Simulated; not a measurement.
# Sn2ZnNa6, RPBE: a self-consistent calculation at fixed positions

Program: an electronic-structure code (development build), plane waves with its own PAW datasets. The cell is strained, with displaced atoms. It was generated, and needn't be a real material.

## Input

Lengths are in Å, energies in eV and positions fractional. Keys for the starting density, mixing and convergence are left out.

```yaml
crystal:
  lattice:
    - [0.102351, 5.243551, 0.076057]
    - [4.775812, -2.527555, -0.161579]
    - [1.479087, -0.103718, -9.148922]
  atoms:
    - { symbol: Sn, position: [0.113394, 0.255499, 0.75832] }
    - { symbol: Sn, position: [0.849373, 0.684035, 0.251465] }
    - { symbol: Zn, position: [0.002367, 0.009336, 0.010058] }
    - { symbol: Na, position: [0.491405, 0.947345, 0.72171] }
    - { symbol: Na, position: [0.526606, 0.060331, 0.271799] }
    - { symbol: Na, position: [0.270539, 0.573716, 0.076118] }
    - { symbol: Na, position: [0.716997, 0.409219, 0.934046] }
    - { symbol: Na, position: [0.172147, 0.349135, 0.407542] }
    - { symbol: Na, position: [0.826266, 0.649693, 0.582278] }
kpoints:
  mp_grid: { grid: [4, 4, 2], shift: [0.0, 0.0, 0.5] }
magnetization:
  spin_polarized: false
scf:
  occupations: { method: fermi_dirac }
  lower_state_search: "off"
hamiltonian:
  pseudopotentials: { kind: paw }
  xc: rpbe
basis:
  ecutwfc: 420
```

## Result

- Free energy: -24325.3489 eV per cell, -2702.8165 eV per atom (its zero depends on the PAW datasets)
- Energy extrapolated to zero smearing: -24325.3260 eV per cell
- Valence electrons: 94
- k-points at the start of the run: 16
- Spin: not polarised

Electrons near each atom are the smooth valence density's integral over a sphere (radii in Å: Sn 1.40, Zn 1.40, Na 1.40). The spheres may overlap, only waves up to 11 Å⁻¹ are summed, and the values aren't ionic charges.

| Atom | Electrons |
|---|---|
| Sn 1 | 12.36 |
| Sn 2 | 12.36 |
| Zn 3 | 11.36 |
| Na 4 | 8.30 |
| Na 5 | 8.31 |
| Na 6 | 8.31 |
| Na 7 | 8.31 |
| Na 8 | 8.27 |
| Na 9 | 8.26 |

Long-wave Fourier components of the smooth valence density, as its integral over the cell times exp(-iG·r), in electrons:

| h k l | d, Å | Re | Im |
|---|---|---|---|
| 0 0 1 | 9.105 | 10.2 | -1.76 |
| 0 1 0 | 4.742 | -2.70 | -2.62 |
| 1 0 0 | 4.673 | 14.4 | 2.40 |
| 0 1 1 | 4.567 | 16.0 | 2.00 |
| 0 0 2 | 4.553 | -9.90 | -0.68 |
| 1 -1 0 | 4.503 | 9.19 | 0.09 |
| 1 0 1 | 4.271 | 8.10 | -0.08 |
| 1 -1 -1 | 4.233 | 9.79 | 0.20 |
| 1 0 -1 | 4.052 | 0.69 | -1.50 |
| 0 1 -1 | 3.918 | -7.76 | -6.04 |
| 1 -1 1 | 3.865 | -5.05 | 1.47 |
| 0 1 2 | 3.639 | 7.01 | -0.79 |
| 1 -1 -2 | 3.401 | 11.8 | -0.76 |
| 1 0 2 | 3.372 | 11.7 | -0.84 |

This state isn't known to be the ground state.
